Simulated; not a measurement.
# Sr2F8Cu2, a composed functional: a self-consistent calculation at fixed positions

Program: an electronic-structure code (development build), plane waves with its own PAW datasets. The cell is strained, with displaced atoms. It was generated, and needn't be a real material.

## Input

Lengths are in Å, energies in eV and positions fractional. Keys for the starting density, mixing and convergence are left out.

```yaml
crystal:
  lattice:
    - [0.027086, 5.608877, 0.030948]
    - [5.606898, 0.027086, -0.052775]
    - [2.866896, 2.788717, -5.311393]
  atoms:
    - { symbol: Sr, position: [0.249116, 0.250007, 0.502486] }
    - { symbol: Sr, position: [0.75102, 0.745062, 0.502606] }
    - { symbol: F, position: [0.781312, 0.285751, 0.762058] }
    - { symbol: F, position: [0.286475, 0.457065, 0.749142] }
    - { symbol: F, position: [0.45929, 0.962917, 0.753958] }
    - { symbol: F, position: [0.952818, 0.783708, 0.758682] }
    - { symbol: F, position: [0.726269, 0.543722, 0.236507] }
    - { symbol: F, position: [0.215344, 0.710628, 0.248359] }
    - { symbol: F, position: [0.046187, 0.219168, 0.244444] }
    - { symbol: F, position: [0.544123, 0.051344, 0.239459] }
    - { symbol: Cu, position: [0.498417, 0.002048, 0.995865] }
    - { symbol: Cu, position: [0.999425, 0.505054, 0.996604] }
kpoints:
  mp_grid: { grid: [4, 4, 4], shift: [0.0, 0.5, 0.0] }
magnetization:
  spin_polarized: false
scf:
  occupations: { method: fermi_dirac }
  lower_state_search: "off"
hamiltonian:
  pseudopotentials: { kind: paw }
  xc: { exchange: { pbe: 0.11, rpbe: 0.89 }, correlation: pbesol }
basis:
  ecutwfc: 420
```

## Result

- Free energy: -26888.5369 eV per cell, -2240.7114 eV per atom (its zero depends on the PAW datasets)
- Energy extrapolated to zero smearing: -26888.4084 eV per cell
- Valence electrons: 114
- k-points at the start of the run: 32
- Spin: not polarised

Electrons near each atom are the smooth valence density's integral over a sphere (radii in Å: Sr 1.40, F 0.96, Cu 1.40). The spheres may overlap, only waves up to 11 Å⁻¹ are summed, and the values aren't ionic charges.

| Atom | Electrons |
|---|---|
| Sr 1 | 8.06 |
| Sr 2 | 8.04 |
| F 3 | 6.76 |
| F 4 | 6.74 |
| F 5 | 6.76 |
| F 6 | 6.77 |
| F 7 | 6.76 |
| F 8 | 6.75 |
| F 9 | 6.75 |
| F 10 | 6.74 |
| Cu 11 | 19.54 |
| Cu 12 | 19.69 |

Long-wave Fourier components of the smooth valence density, as the integral over the cell of the density times exp(-iG·r), in electrons:

| h k l | d, Å | Re | Im |
|---|---|---|---|
| 0 0 1 | 5.300 | 21.6 | 1.03 |
| 0 1 1 | 4.995 | 0.12 | 0.56 |
| 1 0 0 | 4.980 | 0.20 | 0.17 |
| 1 0 1 | 4.934 | -0.37 | 0.22 |
| 0 1 0 | 4.917 | -0.66 | -0.29 |
| 1 1 1 | 3.985 | -32.7 | -0.37 |
| 1 -1 0 | 3.946 | -32.9 | -1.65 |
| 1 -1 -1 | 3.197 | -40.2 | -1.28 |
| 1 1 2 | 3.193 | -39.1 | -0.49 |
| 1 1 0 | 3.176 | -40.9 | 1.12 |
| 1 -1 1 | 3.133 | -39.7 | -1.31 |
| 0 1 2 | 3.015 | 0.11 | 1.31 |
| 1 0 -1 | 3.005 | 0.21 | 1.54 |
| 1 0 2 | 2.974 | -0.13 | 0.61 |

This state isn't known to be the ground state.
